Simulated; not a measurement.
# Gd8Ir2, PBE: a self-consistent calculation at fixed positions

Program: an electronic-structure code (development build), plane waves with its own PAW datasets. The cell is a known structure type with other elements put in, at an estimated volume. It was generated, and needn't be a real material.

## Input

Lengths are in Å, energies in eV and positions fractional. Keys for the starting density, mixing and convergence are left out.

```yaml
crystal:
  lattice:
    - [-4.46518883, 4.46518883, 4.10418188]
    - [4.46518883, -4.46518883, 4.10418188]
    - [4.46518883, 4.46518883, -4.10418188]
  atoms:
    - { symbol: Gd, position: [0.2351, 0.9308, 0.3043], spin: 7.0 }
    - { symbol: Gd, position: [0.6808, 0.8765, 0.1957], spin: 7.0 }
    - { symbol: Gd, position: [0.6265, 0.9308, 0.6957], spin: 7.0 }
    - { symbol: Gd, position: [0.6808, 0.4851, 0.8043], spin: 7.0 }
    - { symbol: Gd, position: [0.5149, 0.3192, 0.1957], spin: 7.0 }
    - { symbol: Gd, position: [0.0692, 0.7649, 0.6957], spin: 7.0 }
    - { symbol: Gd, position: [0.1235, 0.3192, 0.8043], spin: 7.0 }
    - { symbol: Gd, position: [0.0692, 0.3735, 0.3043], spin: 7.0 }
    - { symbol: Ir, position: [0.0, 0.0, 0.0], spin: 1.0 }
    - { symbol: Ir, position: [0.75, 0.25, 0.5], spin: 1.0 }
kpoints:
  mp_grid: { grid: [3, 3, 3], shift: [0.0, 0.0, 0.0] }
magnetization:
  spin_polarized: true
scf:
  occupations: { method: fermi_dirac }
hamiltonian:
  pseudopotentials: { kind: paw }
  xc: pbe
basis:
  ecutwfc: 420
```

## Result

- Free energy: -98532.2405 eV per cell, -9853.2240 eV per atom (its zero depends on the PAW datasets)
- Energy extrapolated to zero smearing: -98531.9256 eV per cell
- Valence electrons: 178
- k-points at the start of the run: 6
- Spin: collinear
- Total spin moment of the cell: about 59.5 μB

Electrons near each atom are the smooth valence density's integral over a sphere (radii in Å: Gd 1.40, Ir 1.40). The spheres may overlap, only waves up to 11 Å⁻¹ are summed, and the values aren't ionic charges. The spin moments are the program's own, from other spheres that don't overlap.

| Atom | Electrons | Spin moment, μB |
|---|---|---|
| Gd 1 | 15.72 | 7.00 |
| Gd 2 | 15.72 | 7.00 |
| Gd 3 | 15.72 | 7.00 |
| Gd 4 | 15.72 | 7.00 |
| Gd 5 | 15.72 | 7.00 |
| Gd 6 | 15.72 | 7.00 |
| Gd 7 | 15.72 | 7.00 |
| Gd 8 | 15.72 | 7.00 |
| Ir 9 | 16.06 | -0.09 |
| Ir 10 | 16.06 | -0.09 |

Long-wave Fourier components of the smooth valence density, as its integral over the cell times exp(-iG·r), in electrons:

| h k l | d, Å | Re | Im |
|---|---|---|---|
| 0 1 0 | 6.043 | 16.2 | -16.2 |
| 0 1 -1 | 6.043 | 16.2 | 16.2 |
| 1 0 0 | 6.043 | 16.2 | 16.2 |
| 1 0 -1 | 6.043 | 16.2 | -16.2 |
| 1 -1 1 | 4.465 | 38.8 | 0.00 |
| 1 -1 -1 | 4.465 | 38.8 | 0.00 |
| 0 1 1 | 3.591 | -7.89 | -7.89 |
| 0 1 -2 | 3.591 | -7.89 | 7.89 |
| 1 0 1 | 3.591 | -7.89 | 7.89 |
| 1 0 -2 | 3.591 | -7.89 | -7.89 |
| 1 -2 0 | 3.591 | -7.89 | 7.89 |
| 1 -2 1 | 3.591 | -7.89 | -7.89 |
| 2 -1 0 | 3.591 | -7.89 | 7.89 |
| 2 -1 -1 | 3.591 | -7.89 | -7.89 |

A later search on this cell and these settings reached a state 4.5 meV per atom lower, so the state above isn't the ground state.
